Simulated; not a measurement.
# Te3Au2I2, r2SCAN: a self-consistent calculation at fixed positions

Program: an electronic-structure code (development build), plane waves with its own PAW datasets. The cell is a crystal's, with a point defect. It was generated, and needn't be a real material.

## Input

Lengths are in Å, energies in eV and positions fractional. Keys for the starting density, mixing and convergence are left out.

```yaml
crystal:
  lattice:
    - [4.115783, -0.003992, -0.131063]
    - [-0.01238, 12.9813, 0.05997]
    - [-0.153198, 0.022602, 4.920477]
  atoms:
    - { symbol: Te, position: [0.472412, 0.064304, 0.223749] }
    - { symbol: Te, position: [0.493188, 0.427417, 0.22285] }
    - { symbol: Te, position: [0.40644, 0.943239, 0.788363] }
    - { symbol: Au, position: [0.011217, 0.018328, 0.555723] }
    - { symbol: Au, position: [0.931304, 0.539272, 0.490783] }
    - { symbol: I, position: [0.922377, 0.244953, 0.778299] }
    - { symbol: I, position: [0.967398, 0.745164, 0.258535] }
kpoints:
  mp_grid: { grid: [5, 2, 4], shift: [0.0, 0.5, 0.5] }
magnetization:
  spin_polarized: false
scf:
  occupations: { method: fermi_dirac }
  lower_state_search: "off"
hamiltonian:
  pseudopotentials: { kind: paw }
  xc: r2scan
basis:
  ecutwfc: 500
```

## Result

- Free energy: -62363.9753 eV per cell, -8909.1393 eV per atom (its zero depends on the PAW datasets)
- Energy extrapolated to zero smearing: -62363.8711 eV per cell
- Valence electrons: 120
- k-points at the start of the run: 20
- Spin: not polarised

Electrons near each atom are the smooth valence density's integral over a sphere (radii in Å: Te 1.40, Au 1.40, I 1.40). The spheres may overlap, only waves up to 11 Å⁻¹ are summed, and the values aren't ionic charges.

| Atom | Electrons |
|---|---|
| Te 1 | 14.12 |
| Te 2 | 13.87 |
| Te 3 | 14.50 |
| Au 4 | 18.29 |
| Au 5 | 17.65 |
| I 6 | 15.00 |
| I 7 | 15.01 |

Long-wave Fourier components of the smooth valence density, as its integral over the cell times exp(-iG·r), in electrons:

| h k l | d, Å | Re | Im |
|---|---|---|---|
| 0 1 0 | 12.981 | 15.2 | -5.07 |
| 0 2 0 | 6.490 | 29.9 | -3.69 |
| 0 0 1 | 4.913 | -21.3 | -8.45 |
| 0 1 1 | 4.609 | 16.4 | 12.0 |
| 0 1 -1 | 4.581 | -9.61 | -23.6 |
| 0 3 0 | 4.327 | 10.4 | -7.47 |
| 1 0 0 | 4.110 | 18.2 | 4.56 |
| 0 2 1 | 3.935 | -28.2 | 9.29 |
| 1 -1 0 | 3.920 | -10.1 | -22.7 |
| 1 1 0 | 3.916 | -4.44 | -5.13 |
| 0 2 -1 | 3.900 | -16.5 | 13.4 |
| 1 -2 0 | 3.474 | -23.6 | 6.84 |
| 1 2 0 | 3.470 | -12.2 | -25.9 |
| 0 3 1 | 3.262 | -47.4 | 2.80 |

This state isn't known to be the ground state.
